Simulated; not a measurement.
# K4Au4S4, PBE: a self-consistent calculation at fixed positions

Program: an electronic-structure code (development build), plane waves with its own PAW datasets. The cell is strained, with displaced atoms. It was generated, and needn't be a real material.

## Input

Lengths are in Å, energies in eV and positions fractional. Keys for the starting density, mixing and convergence are left out.

```yaml
crystal:
  lattice:
    - [6.153533, 7.740288, 0.621951]
    - [3.240743, -4.001826, 0.089909]
    - [-0.414621, -0.183612, -6.488423]
  atoms:
    - { symbol: K, position: [0.183755, 0.607772, 0.74818] }
    - { symbol: K, position: [0.678643, 0.61335, 0.749637] }
    - { symbol: K, position: [0.294415, 0.348477, 0.248146] }
    - { symbol: K, position: [0.823459, 0.393683, 0.25848] }
    - { symbol: Au, position: [0.02147, 0.016444, 0.021382] }
    - { symbol: Au, position: [0.503978, 0.989014, 0.981163] }
    - { symbol: Au, position: [0.99781, 0.98716, 0.483341] }
    - { symbol: Au, position: [0.489321, 0.953617, 0.484263] }
    - { symbol: S, position: [0.412485, 0.21162, 0.748985] }
    - { symbol: S, position: [0.910119, 0.20734, 0.751296] }
    - { symbol: S, position: [0.12691, 0.801794, 0.234657] }
    - { symbol: S, position: [0.613405, 0.716062, 0.237696] }
kpoints:
  mp_grid: { grid: [2, 4, 3], shift: [0.5, 0.5, 0.0] }
magnetization:
  spin_polarized: false
scf:
  occupations: { method: fermi_dirac }
  lower_state_search: "off"
hamiltonian:
  pseudopotentials: { kind: paw }
  xc: pbe
basis:
  ecutwfc: 420
```

## Result

- Free energy: -62364.3317 eV per cell, -5197.0276 eV per atom (its zero depends on the PAW datasets)
- Energy extrapolated to zero smearing: -62364.3316 eV per cell
- Valence electrons: 136
- k-points at the start of the run: 12
- Spin: not polarised

Electrons near each atom are the smooth valence density's integral over a sphere (radii in Å: K 1.40, Au 1.40, S 1.32). The spheres may overlap, only waves up to 11 Å⁻¹ are summed, and the values aren't ionic charges.

| Atom | Electrons |
|---|---|
| K 1 | 7.84 |
| K 2 | 7.85 |
| K 3 | 7.88 |
| K 4 | 7.85 |
| Au 5 | 18.16 |
| Au 6 | 17.99 |
| Au 7 | 17.84 |
| Au 8 | 17.77 |
| S 9 | 5.55 |
| S 10 | 5.42 |
| S 11 | 5.63 |
| S 12 | 5.25 |

Long-wave Fourier components of the smooth valence density, as the integral over the cell of the density times exp(-iG·r), in electrons:

| h k l | d, Å | Re | Im |
|---|---|---|---|
| 1 0 0 | 9.587 | 0.63 | -3.85 |
| 0 0 1 | 6.441 | 0.33 | -3.69 |
| 1 0 -1 | 5.716 | 0.86 | 4.06 |
| 1 0 1 | 5.040 | -1.44 | -6.49 |
| 0 1 0 | 5.019 | 45.1 | 4.18 |
| 1 -1 0 | 4.916 | 2.53 | 1.92 |
| 2 0 0 | 4.793 | 47.2 | -4.66 |
| 2 0 -1 | 4.121 | -3.18 | -8.65 |
| 1 1 0 | 4.090 | -0.47 | -10.7 |
| 0 1 -1 | 4.088 | 2.51 | -2.46 |
| 2 -1 0 | 3.928 | 43.2 | -2.86 |
| 1 -1 -1 | 3.920 | 2.24 | 3.76 |
| 1 -1 1 | 3.896 | -1.89 | -6.28 |
| 0 1 1 | 3.841 | -1.41 | -7.49 |

This state isn't known to be the ground state.
